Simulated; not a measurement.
# PbTiO3, a composed functional: a self-consistent calculation at fixed positions

Program: an electronic-structure code (development build), plane waves with its own PAW datasets. The cell matches entry 2107534 of the Crystallography Open Database, at 0.981 times its volume per atom.

## Input

Lengths are in Å, energies in eV and positions fractional. Keys for the starting density, mixing and convergence are left out.

```yaml
crystal:
  lattice:
    - [3.94751316, 0.0, 0.0]
    - [0.0, 3.94751316, 0.0]
    - [0.0, 0.0, 3.94751316]
  atoms:
    - { symbol: Pb, position: [0.0, 0.0, 0.0] }
    - { symbol: Ti, position: [0.5, 0.5, 0.5] }
    - { symbol: O, position: [0.0, 0.5, 0.5] }
    - { symbol: O, position: [0.5, 0.0, 0.5] }
    - { symbol: O, position: [0.5, 0.5, 0.0] }
kpoints:
  mp_grid: { grid: [5, 5, 5], shift: [0.5, 0.5, 0.5] }
magnetization:
  spin_polarized: false
scf:
  occupations: { method: fermi_dirac, width: 0.0133 }
  lower_state_search: "off"
hamiltonian:
  pseudopotentials: { kind: paw }
  xc: { exchange: r2scan, correlation: pbe }
basis:
  ecutwfc: 500
```

## Result

- Free energy: -16134.0335 eV per cell, -3226.8067 eV per atom (its zero depends on the PAW datasets)
- Energy extrapolated to zero smearing: -16134.0335 eV per cell
- Valence electrons: 44
- k-points at the start of the run: 10
- Spin: not polarised

Electrons near each atom are the smooth valence density's integral over a sphere (radii in Å: Pb 1.40, Ti 1.40, O 0.95). The spheres may overlap, only waves up to 11 Å⁻¹ are summed, and the values aren't ionic charges.

| Atom | Electrons |
|---|---|
| Pb 1 | 11.75 |
| Ti 2 | 11.79 |
| O 3 | 5.75 |
| O 4 | 5.75 |
| O 5 | 5.75 |

Long-wave Fourier components of the smooth valence density, as its integral over the cell times exp(-iG·r), in electrons:

| h k l | d, Å | Re | Im |
|---|---|---|---|
| 0 0 1 | 3.947 | -4.34 | 0.00 |
| 0 1 0 | 3.947 | -4.34 | 0.00 |
| 1 0 0 | 3.947 | -4.34 | 0.00 |
| 0 1 1 | 2.791 | 9.28 | 0.00 |
| 0 1 -1 | 2.791 | 9.28 | 0.00 |
| 1 0 1 | 2.791 | 9.28 | 0.00 |
| 1 0 -1 | 2.791 | 9.28 | 0.00 |
| 1 1 0 | 2.791 | 9.28 | 0.00 |
| 1 -1 0 | 2.791 | 9.28 | 0.00 |
| 1 1 1 | 2.279 | 10.6 | 0.00 |
| 1 1 -1 | 2.279 | 10.6 | 0.00 |
| 1 -1 1 | 2.279 | 10.6 | 0.00 |
| 1 -1 -1 | 2.279 | 10.6 | 0.00 |
| 0 0 2 | 1.974 | 17.9 | 0.00 |

This state isn't known to be the ground state.
